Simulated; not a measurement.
# Cu2Cs2F4, r2SCAN +U: a self-consistent calculation at fixed positions

Program: an electronic-structure code (development build), plane waves with its own PAW datasets. The cell is a known structure type with other elements put in, at an estimated volume. It was generated, and needn't be a real material.

## Input

Lengths are in Å, energies in eV and positions fractional. Keys for the starting density, mixing and convergence are left out.

```yaml
crystal:
  lattice:
    - [3.35502315, 5.51808229, 0.0]
    - [3.35502315, -5.51808229, 0.0]
    - [2.08426036, 0.0, -4.91020281]
  atoms:
    - { symbol: Cu, position: [0.9967, 0.0033, 0.75] }
    - { symbol: Cu, position: [0.0033, 0.9967, 0.25] }
    - { symbol: Cs, position: [0.3547, 0.6453, 0.75] }
    - { symbol: Cs, position: [0.6453, 0.3547, 0.25] }
    - { symbol: F, position: [0.28, 0.08, 0.908] }
    - { symbol: F, position: [0.92, 0.72, 0.592] }
    - { symbol: F, position: [0.72, 0.92, 0.092] }
    - { symbol: F, position: [0.08, 0.28, 0.408] }
kpoints:
  mp_grid: { grid: [4, 4, 4], shift: [0.5, 0.5, 0.5] }
magnetization:
  spin_polarized: true
scf:
  occupations: { method: fermi_dirac }
hamiltonian:
  pseudopotentials: { kind: paw }
  xc: r2scan
  hubbard:
    projectors: all-electron-ortho-atomic
    sites: [{ species: Cu, l: d, u_eff: 5.68 }]
basis:
  ecutwfc: 500
```

## Result

- Free energy: -27876.5023 eV per cell, -3484.5628 eV per atom (its zero depends on the PAW datasets)
- Energy extrapolated to zero smearing: -27876.5023 eV per cell
- Valence electrons: 84
- k-points at the start of the run: 20
- Spin: collinear, with every site's spin moment under 0.01 μB

Electrons near each atom are the smooth valence density's integral over a sphere (radii in Å: Cu 1.40, Cs 1.40, F 0.96). The spheres may overlap, only waves up to 11 Å⁻¹ are summed, and the values aren't ionic charges.

| Atom | Electrons |
|---|---|
| Cu 1 | 18.61 |
| Cu 2 | 18.61 |
| Cs 3 | 6.69 |
| Cs 4 | 6.69 |
| F 5 | 6.71 |
| F 6 | 6.71 |
| F 7 | 6.71 |
| F 8 | 6.71 |

Long-wave Fourier components of the smooth valence density, as its integral over the cell times exp(-iG·r), in electrons:

| h k l | d, Å | Re | Im |
|---|---|---|---|
| 1 -1 0 | 5.518 | 39.8 | 0.00 |
| 0 1 0 | 5.390 | 36.3 | 0.00 |
| 1 0 0 | 5.390 | 36.3 | 0.00 |
| 0 1 1 | 4.466 | 0.44 | 0.00 |
| 1 0 1 | 4.466 | -0.44 | 0.00 |
| 1 -1 1 | 3.668 | 3.27 | 0.00 |
| 1 -1 -1 | 3.668 | -3.27 | 0.00 |
| 1 -2 0 | 3.161 | 33.0 | 0.00 |
| 2 -1 0 | 3.161 | 33.0 | 0.00 |
| 0 1 -1 | 3.136 | 17.8 | 0.00 |
| 1 0 -1 | 3.136 | -17.8 | 0.00 |
| 1 1 0 | 3.088 | 21.6 | 0.00 |
| 1 -2 -1 | 2.938 | 10.5 | 0.00 |
| 2 -1 1 | 2.938 | -10.5 | 0.00 |

This state isn't known to be the ground state.
